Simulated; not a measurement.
# CuTe2, LDA +U with spin-orbit coupling: a self-consistent calculation at fixed positions

Program: an electronic-structure code (development build), plane waves with its own PAW datasets. The cell is a known structure type with other elements put in, then strained and with its atoms displaced. It was generated, and needn't be a real material.

## Input

Lengths are in Å, energies in eV and positions fractional. Keys for the starting density, mixing and convergence are left out.

```yaml
crystal:
  lattice:
    - [0.012836, 3.265524, 3.281838]
    - [3.294706, -0.003542, 3.298216]
    - [3.303352, 3.290548, -0.012188]
  atoms:
    - { symbol: Cu, position: [0.028963, 0.994115, 0.999177], spin: 1, spin_axis: [0.70848, 0.70573, -0.00261] }
    - { symbol: Te, position: [0.250287, 0.240378, 0.25999] }
    - { symbol: Te, position: [0.730295, 0.776721, 0.756256] }
kpoints:
  mp_grid: { grid: [5, 5, 5], shift: [0.0, 0.0, 0.5] }
magnetization:
  noncollinear: true
  spin_orbit: true
scf:
  occupations: { method: fermi_dirac }
hamiltonian:
  pseudopotentials: { kind: paw_fr }
  xc: lda
  hubbard:
    projectors: all-electron-ortho-atomic
    sites: [{ species: Cu, l: d, u_eff: 5.47 }]
basis:
  ecutwfc: 420
```

## Result

- Free energy: -20214.4594 eV per cell, -6738.1531 eV per atom (its zero depends on the PAW datasets)
- Energy extrapolated to zero smearing: -20214.4376 eV per cell
- Valence electrons: 51
- k-points at the start of the run: 125
- Spin: spinor wavefunctions, with every site's spin moment under 0.01 μB

Electrons near each atom are the smooth valence density's integral over a sphere (radii in Å: Cu 1.40, Te 1.40). The spheres may overlap, only waves up to 11 Å⁻¹ are summed, and the values aren't ionic charges.

| Atom | Electrons |
|---|---|
| Cu 1 | 18.53 |
| Te 2 | 14.02 |
| Te 3 | 14.04 |

Eigenvalues of the Hubbard occupation matrices (spin and orbital together):

- Cu 1 3d: 0.98 0.98 0.98 0.98 0.99 0.99 0.99 0.99 0.99 0.99

Long-wave Fourier components of the smooth valence density, as its integral over the cell times exp(-iG·r), in electrons:

| h k l | d, Å | Re | Im |
|---|---|---|---|
| 0 0 1 | 3.816 | 15.7 | 0.10 |
| 0 1 0 | 3.803 | 18.5 | 0.46 |
| 1 1 1 | 3.797 | 14.9 | -2.19 |
| 1 0 0 | 3.777 | 14.3 | -2.97 |
| 1 1 0 | 3.296 | -5.17 | -2.35 |
| 0 1 1 | 3.293 | -4.83 | 2.75 |
| 1 0 1 | 3.280 | -5.17 | -2.88 |
| 0 1 -1 | 2.335 | 27.2 | 0.37 |
| 1 1 2 | 2.331 | 27.1 | -3.08 |
| 1 2 1 | 2.331 | 26.9 | -2.70 |
| 1 0 -1 | 2.328 | 26.9 | -0.78 |
| 1 -1 0 | 2.316 | 26.5 | -1.16 |
| 2 1 1 | 2.315 | 26.4 | -3.79 |
| 1 1 -1 | 1.992 | 12.0 | -1.67 |

This state isn't known to be the ground state.
